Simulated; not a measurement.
# Pb3Tb, PBE: a self-consistent calculation at fixed positions

Program: an electronic-structure code (development build), plane waves with its own PAW datasets. The cell is strained, with displaced atoms. It was generated, and needn't be a real material.

## Input

Lengths are in Å, energies in eV and positions fractional. Keys for the starting density, mixing and convergence are left out.

```yaml
crystal:
  lattice:
    - [5.005394, -0.061991, 0.145448]
    - [-0.061991, 4.777299, 0.020312]
    - [0.145448, 0.020312, 4.844996]
  atoms:
    - { symbol: Pb, position: [0.990245, 0.489268, 0.50219] }
    - { symbol: Pb, position: [0.451294, 0.901523, 0.501236] }
    - { symbol: Pb, position: [0.535923, 0.514296, 0.008295] }
    - { symbol: Tb, position: [0.934589, 0.945897, 0.983556], spin: 6.0 }
kpoints:
  mp_grid: { grid: [4, 4, 4], shift: [0.0, 0.0, 0.0] }
magnetization:
  spin_polarized: true
scf:
  occupations: { method: gaussian, width: 0.0273 }
hamiltonian:
  pseudopotentials: { kind: paw }
  xc: pbe
basis:
  ecutwfc: 420
```

## Result

- Free energy: -45663.2366 eV per cell, -11415.8092 eV per atom (its zero depends on the PAW datasets)
- Energy extrapolated to zero smearing: -45663.2356 eV per cell
- Valence electrons: 61
- k-points at the start of the run: 36
- Spin: collinear
- Total spin moment of the cell: about 5.7 μB

Electrons near each atom are the smooth valence density's integral over a sphere (radii in Å: Pb 1.40, Tb 1.40). The spheres may overlap, only waves up to 11 Å⁻¹ are summed, and the values aren't ionic charges. The spin moments are the program's own, from other spheres that don't overlap.

| Atom | Electrons | Spin moment, μB |
|---|---|---|
| Pb 1 | 12.10 | -0.01 |
| Pb 2 | 12.10 | -0.01 |
| Pb 3 | 12.15 | -0.01 |
| Tb 4 | 16.78 | 5.69 |

Long-wave Fourier components of the smooth valence density, as its integral over the cell times exp(-iG·r), in electrons:

| h k l | d, Å | Re | Im |
|---|---|---|---|
| 1 0 0 | 4.997 | 3.92 | 5.97 |
| 0 0 1 | 4.839 | 4.36 | 1.24 |
| 0 1 0 | 4.776 | 1.63 | 11.4 |
| 1 0 1 | 3.584 | 2.43 | 11.0 |
| 1 -1 0 | 3.498 | 4.47 | 2.43 |
| 0 1 1 | 3.415 | 4.46 | 2.26 |
| 1 1 0 | 3.409 | 3.63 | -1.80 |
| 0 1 -1 | 3.383 | 5.31 | -0.95 |
| 1 0 -1 | 3.378 | 3.20 | 7.22 |
| 1 -1 1 | 2.882 | 32.0 | -1.79 |
| 1 1 1 | 2.851 | 25.1 | 12.3 |
| 1 -1 -1 | 2.790 | 31.2 | -2.95 |
| 1 1 -1 | 2.727 | 25.5 | 11.0 |
| 2 0 0 | 2.499 | 23.0 | 8.81 |

This state isn't known to be the ground state. An open f shell has many self-consistent states, and a run often ends in a higher one.
